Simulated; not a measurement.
# Fe2F2Br2, a composed functional: a self-consistent calculation at fixed positions

Program: an electronic-structure code (development build), plane waves with its own PAW datasets. The cell is a known structure type with other elements put in, at an estimated volume. It was generated, and needn't be a real material.

## Input

Lengths are in Å, energies in eV and positions fractional. Keys for the starting density, mixing and convergence are left out.

```yaml
crystal:
  lattice:
    - [3.746563, 0.0, 0.0]
    - [0.0, 3.354539, 0.0]
    - [0.0, 0.0, 8.361535]
  atoms:
    - { symbol: Fe, position: [0.25, 0.25, 0.104], spin: 4.0 }
    - { symbol: Fe, position: [0.75, 0.75, 0.896], spin: 4.0 }
    - { symbol: F, position: [0.25, 0.75, 0.963], spin: 0.0 }
    - { symbol: F, position: [0.75, 0.25, 0.037], spin: 0.0 }
    - { symbol: Br, position: [0.25, 0.75, 0.328], spin: 0.0 }
    - { symbol: Br, position: [0.75, 0.25, 0.672], spin: 0.0 }
kpoints:
  mp_grid: { grid: [5, 5, 2], shift: [0, 0, 0] }
magnetization:
  spin_polarized: true
scf:
  occupations: { method: fermi_dirac, width: 0.0123 }
hamiltonian:
  pseudopotentials: { kind: paw }
  xc: { exchange: pbe, correlation: pbe, exx: { coeff: 0.331 } }
basis:
  ecutwfc: 420
```

## Result

- Free energy: -16149.3251 eV per cell, -2691.5542 eV per atom (its zero depends on the PAW datasets)
- Energy extrapolated to zero smearing: -16149.3251 eV per cell
- Valence electrons: 60
- k-points at the start of the run: 18
- Spin: collinear
- Total spin moment of the cell: about 8.0 μB

Electrons near each atom are the smooth valence density's integral over a sphere (radii in Å: Fe 1.40, F 0.96, Br 1.40). The spheres may overlap, only waves up to 11 Å⁻¹ are summed, and the values aren't ionic charges. The spin moments are the program's own, from other spheres that don't overlap.

| Atom | Electrons | Spin moment, μB |
|---|---|---|
| Fe 1 | 15.66 | 3.37 |
| Fe 2 | 15.66 | 3.37 |
| F 3 | 6.89 | 0.11 |
| F 4 | 6.89 | 0.11 |
| Br 5 | 6.18 | 0.10 |
| Br 6 | 6.18 | 0.10 |

Long-wave Fourier components of the smooth valence density, as its integral over the cell times exp(-iG·r), in electrons:

| h k l | d, Å | Re | Im |
|---|---|---|---|
| 0 0 1 | 8.361 | 31.1 | 0.00 |
| 0 0 2 | 4.181 | 12.6 | 0.00 |
| 1 0 1 | 3.419 | -18.3 | 0.00 |
| 1 0 -1 | 3.419 | 18.3 | 0.00 |
| 0 1 1 | 3.113 | -11.0 | 0.00 |
| 0 1 -1 | 3.113 | 11.0 | 0.00 |
| 1 0 2 | 2.790 | -12.4 | 0.00 |
| 1 0 -2 | 2.790 | 12.4 | 0.00 |
| 0 0 3 | 2.787 | 4.60 | 0.00 |
| 0 1 2 | 2.616 | -28.2 | 0.00 |
| 0 1 -2 | 2.616 | 28.2 | 0.00 |
| 1 1 0 | 2.499 | -6.66 | 0.00 |
| 1 -1 0 | 2.499 | 6.66 | 0.00 |
| 1 1 1 | 2.394 | -7.82 | 0.00 |

This state isn't known to be the ground state.
